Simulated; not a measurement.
# Ge3Pd3Ta3, PBE: a self-consistent calculation at fixed positions

Program: an electronic-structure code (development build), plane waves with its own PAW datasets. The cell is a known structure type with other elements put in, at an estimated volume. It was generated, and needn't be a real material.

## Input

Lengths are in Å, energies in eV and positions fractional. Keys for the starting density, mixing and convergence are left out.

```yaml
crystal:
  lattice:
    - [3.369204, 5.835631, 0.0]
    - [-3.369204, 5.835631, 0.0]
    - [0.0, 0.0, 3.63056]
  atoms:
    - { symbol: Ge, position: [0.3333, 0.3334, 0.0] }
    - { symbol: Ge, position: [0.6667, 0.6666, 0.0] }
    - { symbol: Ge, position: [0.0, 0.0, 0.5] }
    - { symbol: Pd, position: [0.2589, 0.7411, 0.0] }
    - { symbol: Pd, position: [0.7411, 0.0, 0.0] }
    - { symbol: Pd, position: [0.0, 0.2589, 0.0] }
    - { symbol: Ta, position: [0.5914, 0.4086, 0.5] }
    - { symbol: Ta, position: [0.4086, 0.0, 0.5] }
    - { symbol: Ta, position: [0.0, 0.5914, 0.5] }
kpoints:
  mp_grid: { grid: [3, 3, 5], shift: [0.0, 0.0, 0.5] }
magnetization:
  spin_polarized: false
scf:
  occupations: { method: fermi_dirac }
  lower_state_search: "off"
hamiltonian:
  pseudopotentials: { kind: paw }
  xc: pbe
basis:
  ecutwfc: 420
```

## Result

- Free energy: -63603.1340 eV per cell, -7067.0149 eV per atom (its zero depends on the PAW datasets)
- Energy extrapolated to zero smearing: -63603.0258 eV per cell
- Valence electrons: 135
- k-points at the start of the run: 12
- Spin: not polarised

Electrons near each atom are the smooth valence density's integral over a sphere (radii in Å: Ge 1.40, Pd 1.40, Ta 1.40). The spheres may overlap, only waves up to 11 Å⁻¹ are summed, and the values aren't ionic charges.

| Atom | Electrons |
|---|---|
| Ge 1 | 13.56 |
| Ge 2 | 13.56 |
| Ge 3 | 13.58 |
| Pd 4 | 17.61 |
| Pd 5 | 17.61 |
| Pd 6 | 17.61 |
| Ta 7 | 11.07 |
| Ta 8 | 11.07 |
| Ta 9 | 11.07 |

Long-wave Fourier components of the smooth valence density, as its integral over the cell times exp(-iG·r), in electrons:

| h k l | d, Å | Re | Im |
|---|---|---|---|
| 0 1 0 | 5.836 | 6.91 | 0.00 |
| 1 0 0 | 5.836 | 6.92 | 0.00 |
| 1 1 0 | 5.836 | 6.92 | 0.00 |
| 0 0 1 | 3.631 | 26.6 | 0.00 |
| 1 2 0 | 3.369 | 7.50 | 11.9 |
| 1 -1 0 | 3.369 | 7.50 | 11.9 |
| 2 1 0 | 3.369 | 7.50 | -11.9 |
| 0 1 1 | 3.083 | -4.57 | 0.00 |
| 0 1 -1 | 3.083 | -4.57 | 0.00 |
| 1 0 1 | 3.083 | -4.56 | 0.00 |
| 1 0 -1 | 3.083 | -4.56 | 0.00 |
| 1 1 1 | 3.083 | -4.56 | 0.00 |
| 1 1 -1 | 3.083 | -4.56 | 0.00 |
| 0 2 0 | 2.918 | 0.17 | 0.00 |

This state isn't known to be the ground state.
